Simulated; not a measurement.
# NNiLi, B3LYP: a self-consistent calculation at fixed positions

Program: an electronic-structure code (development build), plane waves with its own PAW datasets. The cell is a known structure type with other elements put in, at an estimated volume. It was generated, and needn't be a real material.

## Input

Lengths are in Å, energies in eV and positions fractional. Keys for the starting density, mixing and convergence are left out.

```yaml
crystal:
  lattice:
    - [0.0, 2.374643, 2.374643]
    - [2.374643, 0.0, 2.374643]
    - [2.374643, 2.374643, 0.0]
  atoms:
    - { symbol: "N", position: [0.0, 0.0, 0.0] }
    - { symbol: Ni, position: [0.75, 0.75, 0.75], spin: 2.0 }
    - { symbol: Li, position: [0.25, 0.25, 0.25] }
kpoints:
  mp_grid: { grid: [7, 7, 7], shift: [0, 0, 0] }
magnetization:
  spin_polarized: true
scf:
  occupations: { method: gaussian, width: 0.0122 }
hamiltonian:
  pseudopotentials: { kind: paw }
  xc: b3lyp
basis:
  ecutwfc: 420
```

## Result

- Free energy: -6436.4895 eV per cell, -2145.4965 eV per atom (its zero depends on the PAW datasets)
- Energy extrapolated to zero smearing: -6436.4895 eV per cell
- Valence electrons: 26
- k-points at the start of the run: 20
- Spin: collinear
- Total spin moment of the cell: about 2.0 μB

Electrons near each atom are the smooth valence density's integral over a sphere (radii in Å: N 1.02, Ni 1.38, Li 1.40). The spheres may overlap, only waves up to 11 Å⁻¹ are summed, and the values aren't ionic charges. The spin moments are the program's own, from other spheres that don't overlap.

| Atom | Electrons | Spin moment, μB |
|---|---|---|
| N 1 | 4.93 | 0.46 |
| Ni 2 | 17.90 | 1.45 |
| Li 3 | 3.99 | 0.01 |

Long-wave Fourier components of the smooth valence density, as the integral over the cell of the density times exp(-iG·r), in electrons:

| h k l | d, Å | Re | Im |
|---|---|---|---|
| 0 0 1 | 2.742 | 3.24 | 11.1 |
| 0 1 0 | 2.742 | 3.24 | 11.1 |
| 1 0 0 | 2.742 | 3.24 | 11.1 |
| 1 1 1 | 2.742 | 3.20 | -11.2 |
| 0 1 1 | 2.375 | -10.9 | 0.02 |
| 1 0 1 | 2.375 | -10.9 | 0.02 |
| 1 1 0 | 2.375 | -10.9 | 0.02 |
| 1 2 1 | 1.679 | 11.7 | 0.01 |
| 1 -1 0 | 1.679 | 11.6 | 0.00 |
| 2 1 1 | 1.679 | 11.7 | 0.01 |
| 0 1 -1 | 1.679 | 11.6 | 0.00 |
| 1 0 -1 | 1.679 | 11.6 | 0.00 |
| 1 1 2 | 1.679 | 11.7 | 0.01 |
| 0 2 1 | 1.432 | 0.84 | -6.23 |

This state isn't known to be the ground state.
